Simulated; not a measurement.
# K2Ge2S2, PBE0: a self-consistent calculation at fixed positions

Program: an electronic-structure code (development build), plane waves with its own PAW datasets. The cell is a known structure type with other elements put in, at an estimated volume. It was generated, and needn't be a real material.

## Input

Lengths are in Å, energies in eV and positions fractional. Keys for the starting density, mixing and convergence are left out.

```yaml
crystal:
  lattice:
    - [2.704892, 4.685006, 0.0]
    - [-2.704892, 4.685006, 0.0]
    - [0.0, 0.0, 8.884569]
  atoms:
    - { symbol: K, position: [0.0, 0.0, 0.0] }
    - { symbol: K, position: [0.0, 0.0, 0.5] }
    - { symbol: Ge, position: [0.6667, 0.6666, 0.25] }
    - { symbol: Ge, position: [0.3334, 0.3333, 0.75] }
    - { symbol: S, position: [0.3333, 0.3334, 0.25] }
    - { symbol: S, position: [0.6666, 0.6667, 0.75] }
kpoints:
  mp_grid: { grid: [3, 3, 1], shift: [0, 0, 0] }
magnetization:
  spin_polarized: false
scf:
  occupations: { method: gaussian, width: 0.0529 }
hamiltonian:
  pseudopotentials: { kind: paw }
  xc: pbe0
basis:
  ecutwfc: 420
```

## Result

The hybrid ran on the mesh above. Its free energy and density were then corrected to a 4×4×2 mesh, by adding the change that a PBE run showed between the two meshes.

- Free energy: -13473.2254 eV per cell, -2245.5376 eV per atom (its zero depends on the PAW datasets)
- Valence electrons: 58
- k-points at the start of the run: 4
- Spin: not polarised

Electrons near each atom are the smooth valence density's integral over a sphere (radii in Å: K 1.40, Ge 1.40, S 1.32). The spheres may overlap, only waves up to 11 Å⁻¹ are summed, and the values aren't ionic charges.

| Atom | Electrons |
|---|---|
| K 1 | 7.76 |
| K 2 | 7.76 |
| Ge 3 | 12.29 |
| Ge 4 | 12.29 |
| S 5 | 5.03 |
| S 6 | 5.03 |

Long-wave Fourier components of the smooth valence density, as its integral over the cell times exp(-iG·r), in electrons:

| h k l | d, Å | Re | Im |
|---|---|---|---|
| 0 1 0 | 4.685 | -2.81 | 0.00 |
| 1 0 0 | 4.685 | -2.81 | 0.00 |
| 1 1 0 | 4.685 | -2.80 | 0.00 |
| 0 0 2 | 4.442 | -17.7 | 0.00 |
| 0 1 1 | 4.144 | 12.3 | 0.01 |
| 0 1 -1 | 4.144 | -12.3 | -0.01 |
| 1 0 1 | 4.144 | 12.3 | -0.01 |
| 1 0 -1 | 4.144 | -12.3 | 0.01 |
| 1 1 1 | 4.144 | -12.3 | 0.00 |
| 1 1 -1 | 4.144 | 12.3 | 0.00 |
| 0 1 2 | 3.224 | 23.5 | 0.00 |
| 0 1 -2 | 3.224 | 23.5 | 0.00 |
| 1 0 2 | 3.224 | 23.5 | 0.00 |
| 1 0 -2 | 3.224 | 23.5 | 0.00 |

This state isn't known to be the ground state.
